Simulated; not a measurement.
# La3Br3Ga, PBE: a self-consistent calculation at fixed positions

Program: an electronic-structure code (development build), plane waves with its own PAW datasets. The cell matches entry 1532436 of the Crystallography Open Database, at 0.988 times its volume per atom.

## Input

Lengths are in Å, energies in eV and positions fractional. Keys for the starting density, mixing and convergence are left out.

```yaml
crystal:
  lattice:
    - [6.049709, 0.0, 0.0]
    - [0.0, 6.049709, 0.0]
    - [0.0, 0.0, 6.049709]
  atoms:
    - { symbol: La, position: [0.5, 0.5, 0.0] }
    - { symbol: La, position: [0.0, 0.5, 0.5] }
    - { symbol: La, position: [0.5, 0.0, 0.5] }
    - { symbol: Br, position: [0.5, 0.0, 0.0] }
    - { symbol: Br, position: [0.0, 0.5, 0.0] }
    - { symbol: Br, position: [0.0, 0.0, 0.5] }
    - { symbol: Ga, position: [0.5, 0.5, 0.5] }
kpoints:
  mp_grid: { grid: [3, 3, 3], shift: [0.0, 0.0, 0.0] }
magnetization:
  spin_polarized: false
scf:
  occupations: { method: fermi_dirac }
  lower_state_search: "off"
hamiltonian:
  pseudopotentials: { kind: paw }
  xc: pbe
basis:
  ecutwfc: 420
```

## Result

- Free energy: -30892.7506 eV per cell, -4413.2501 eV per atom (its zero depends on the PAW datasets)
- Energy extrapolated to zero smearing: -30892.7094 eV per cell
- Valence electrons: 67
- k-points at the start of the run: 4
- Spin: not polarised

Electrons near each atom are the smooth valence density's integral over a sphere (radii in Å: La 1.40, Br 1.40, Ga 1.40). The spheres may overlap, only waves up to 11 Å⁻¹ are summed, and the values aren't ionic charges.

| Atom | Electrons |
|---|---|
| La 1 | 8.23 |
| La 2 | 8.23 |
| La 3 | 8.23 |
| Br 4 | 6.17 |
| Br 5 | 6.17 |
| Br 6 | 6.17 |
| Ga 7 | 12.15 |

Long-wave Fourier components of the smooth valence density, as its integral over the cell times exp(-iG·r), in electrons:

| h k l | d, Å | Re | Im |
|---|---|---|---|
| 0 0 1 | 6.050 | -14.6 | 0.00 |
| 0 1 0 | 6.050 | -14.6 | 0.00 |
| 1 0 0 | 6.050 | -14.6 | 0.00 |
| 0 1 1 | 4.278 | 0.05 | 0.00 |
| 0 1 -1 | 4.278 | 0.05 | 0.00 |
| 1 0 1 | 4.278 | 0.05 | 0.00 |
| 1 0 -1 | 4.278 | 0.05 | 0.00 |
| 1 1 0 | 4.278 | 0.05 | 0.00 |
| 1 -1 0 | 4.278 | 0.05 | 0.00 |
| 1 1 1 | 3.493 | -5.70 | 0.00 |
| 1 1 -1 | 3.493 | -5.70 | 0.00 |
| 1 -1 1 | 3.493 | -5.70 | 0.00 |
| 1 -1 -1 | 3.493 | -5.70 | 0.00 |
| 0 0 2 | 3.025 | 29.9 | 0.00 |

This state isn't known to be the ground state.
